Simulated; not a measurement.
# O6PtNa2H6, PBE: a self-consistent calculation at fixed positions

Program: an electronic-structure code (development build), plane waves with its own PAW datasets. The cell is strained, with displaced atoms. It was generated, and needn't be a real material.

## Input

Lengths are in Å, energies in eV and positions fractional. Keys for the starting density, mixing and convergence are left out.

```yaml
crystal:
  lattice:
    - [3.010109, 5.167734, -0.043995]
    - [-2.977034, 5.148638, 0.095453]
    - [-0.113716, 0.024227, 4.783201]
  atoms:
    - { symbol: O, position: [0.292514, 0.726129, 0.250928] }
    - { symbol: O, position: [0.976441, 0.298217, 0.257718] }
    - { symbol: O, position: [0.732167, 0.975214, 0.258215] }
    - { symbol: O, position: [0.70162, 0.276483, 0.743375] }
    - { symbol: O, position: [0.018172, 0.708213, 0.742361] }
    - { symbol: O, position: [0.270625, 0.020349, 0.745456] }
    - { symbol: Pt, position: [0.997819, 0.001318, 0.999474] }
    - { symbol: Na, position: [0.336137, 0.334938, 0.993956] }
    - { symbol: Na, position: [0.670058, 0.66205, 0.002427] }
    - { symbol: H, position: [0.347819, 0.804607, 0.405236] }
    - { symbol: H, position: [0.852168, 0.346489, 0.402841] }
    - { symbol: H, position: [0.804233, 0.846017, 0.404523] }
    - { symbol: H, position: [0.657992, 0.197604, 0.589922] }
    - { symbol: H, position: [0.151245, 0.65065, 0.589051] }
    - { symbol: H, position: [0.196488, 0.148925, 0.598271] }
kpoints:
  mp_grid: { grid: [4, 4, 4], shift: [0.0, 0.5, 0.5] }
magnetization:
  spin_polarized: false
scf:
  occupations: { method: fermi_dirac }
  lower_state_search: "off"
hamiltonian:
  pseudopotentials: { kind: paw }
  xc: pbe
basis:
  ecutwfc: 420
```

## Result

- Free energy: -18996.5866 eV per cell, -1266.4391 eV per atom (its zero depends on the PAW datasets)
- Energy extrapolated to zero smearing: -18996.5866 eV per cell
- Valence electrons: 78
- k-points at the start of the run: 32
- Spin: not polarised

Electrons near each atom are the smooth valence density's integral over a sphere (radii in Å: O 0.95, Pt 1.40, Na 1.40, H 0.66). The spheres may overlap, only waves up to 11 Å⁻¹ are summed, and the values aren't ionic charges.

| Atom | Electrons |
|---|---|
| O 1 | 5.78 |
| O 2 | 5.80 |
| O 3 | 5.83 |
| O 4 | 5.81 |
| O 5 | 5.75 |
| O 6 | 5.82 |
| Pt 7 | 17.04 |
| Na 8 | 8.33 |
| Na 9 | 8.34 |
| H 10 | 0.93 |
| H 11 | 1.06 |
| H 12 | 1.12 |
| H 13 | 1.02 |
| H 14 | 0.92 |
| H 15 | 1.12 |

Long-wave Fourier components of the smooth valence density, as its integral over the cell times exp(-iG·r), in electrons:

| h k l | d, Å | Re | Im |
|---|---|---|---|
| 1 0 0 | 5.190 | 14.0 | 0.51 |
| 0 1 0 | 5.160 | 13.3 | 0.02 |
| 1 1 0 | 5.158 | 14.0 | 0.22 |
| 0 0 1 | 4.779 | 25.0 | 0.19 |
| 0 1 1 | 3.589 | 6.90 | 0.09 |
| 1 0 -1 | 3.580 | 1.72 | 0.32 |
| 1 1 1 | 3.524 | 2.34 | 0.04 |
| 1 1 -1 | 3.488 | 7.01 | -0.05 |
| 1 0 1 | 3.455 | 6.68 | -0.29 |
| 0 1 -1 | 3.429 | 1.38 | -0.12 |
| 1 -1 0 | 2.991 | 11.3 | -0.49 |
| 2 1 0 | 2.990 | 10.7 | -0.26 |
| 1 2 0 | 2.973 | 10.8 | 0.02 |
| 2 0 0 | 2.595 | -5.17 | 0.67 |

This state isn't known to be the ground state.
